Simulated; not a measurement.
# Cr2O2Br2, a composed functional: a self-consistent calculation at fixed positions

Program: an electronic-structure code (development build), plane waves with its own PAW datasets. The cell matches entry 1534386 of the Crystallography Open Database, at 1.035 times its volume per atom.

## Input

Lengths are in Å, energies in eV and positions fractional. Keys for the starting density, mixing and convergence are left out.

```yaml
crystal:
  lattice:
    - [3.90774, 0.0, 0.0]
    - [0.0, 3.269432, 0.0]
    - [0.0, 0.0, 8.456823]
  atoms:
    - { symbol: Cr, position: [0.25, 0.25, 0.102], spin: 3.0 }
    - { symbol: Cr, position: [0.75, 0.75, 0.898], spin: 3.0 }
    - { symbol: O, position: [0.25, 0.75, 0.965], spin: 0.0 }
    - { symbol: O, position: [0.75, 0.25, 0.035], spin: 0.0 }
    - { symbol: Br, position: [0.25, 0.75, 0.32], spin: 0.0 }
    - { symbol: Br, position: [0.75, 0.25, 0.68], spin: 0.0 }
kpoints:
  mp_grid: { grid: [3, 3, 1], shift: [0, 0, 0] }
magnetization:
  spin_polarized: true
scf:
  occupations: { method: cold, width: 0.036 }
hamiltonian:
  pseudopotentials: { kind: paw }
  xc:
    exchange: pbe
    correlation: pbe
    exx: { coeff: 0.304, omega: 0.262 }
basis:
  ecutwfc: 420
```

## Result

The hybrid ran on the mesh above. Its free energy and density were then corrected to a 5×6×2 mesh, by adding the change that a PBE run showed between the two meshes.

- Free energy: -13463.6812 eV per cell, -2243.9469 eV per atom (its zero depends on the PAW datasets)
- Valence electrons: 54
- k-points at the start of the run: 4
- Spin: collinear
- Total spin moment of the cell: about 6.0 μB

Electrons near each atom are the smooth valence density's integral over a sphere (radii in Å: Cr 1.40, O 0.95, Br 1.40). The spheres may overlap, only waves up to 11 Å⁻¹ are summed, and the values aren't ionic charges. The spin moments are the program's own, from other spheres that don't overlap.

| Atom | Electrons | Spin moment, μB |
|---|---|---|
| Cr 1 | 13.62 | 2.52 |
| Cr 2 | 13.62 | 2.52 |
| O 3 | 5.80 | -0.01 |
| O 4 | 5.80 | -0.01 |
| Br 5 | 6.19 | -0.03 |
| Br 6 | 6.19 | -0.03 |

Long-wave Fourier components of the smooth valence density, as its integral over the cell times exp(-iG·r), in electrons:

| h k l | d, Å | Re | Im |
|---|---|---|---|
| 0 0 1 | 8.457 | 26.9 | 0.00 |
| 0 0 2 | 4.228 | 9.90 | 0.00 |
| 1 0 1 | 3.547 | -16.7 | 0.00 |
| 1 0 -1 | 3.547 | 16.7 | 0.00 |
| 0 1 1 | 3.050 | -7.73 | 0.00 |
| 0 1 -1 | 3.050 | 7.73 | 0.00 |
| 1 0 2 | 2.870 | -9.59 | 0.00 |
| 1 0 -2 | 2.870 | 9.59 | 0.00 |
| 0 0 3 | 2.819 | 5.64 | 0.00 |
| 0 1 2 | 2.587 | -22.6 | 0.00 |
| 0 1 -2 | 2.587 | 22.6 | 0.00 |
| 1 1 0 | 2.507 | -4.64 | 0.00 |
| 1 -1 0 | 2.507 | 4.64 | 0.00 |
| 1 1 1 | 2.404 | -6.61 | 0.00 |

This state isn't known to be the ground state.
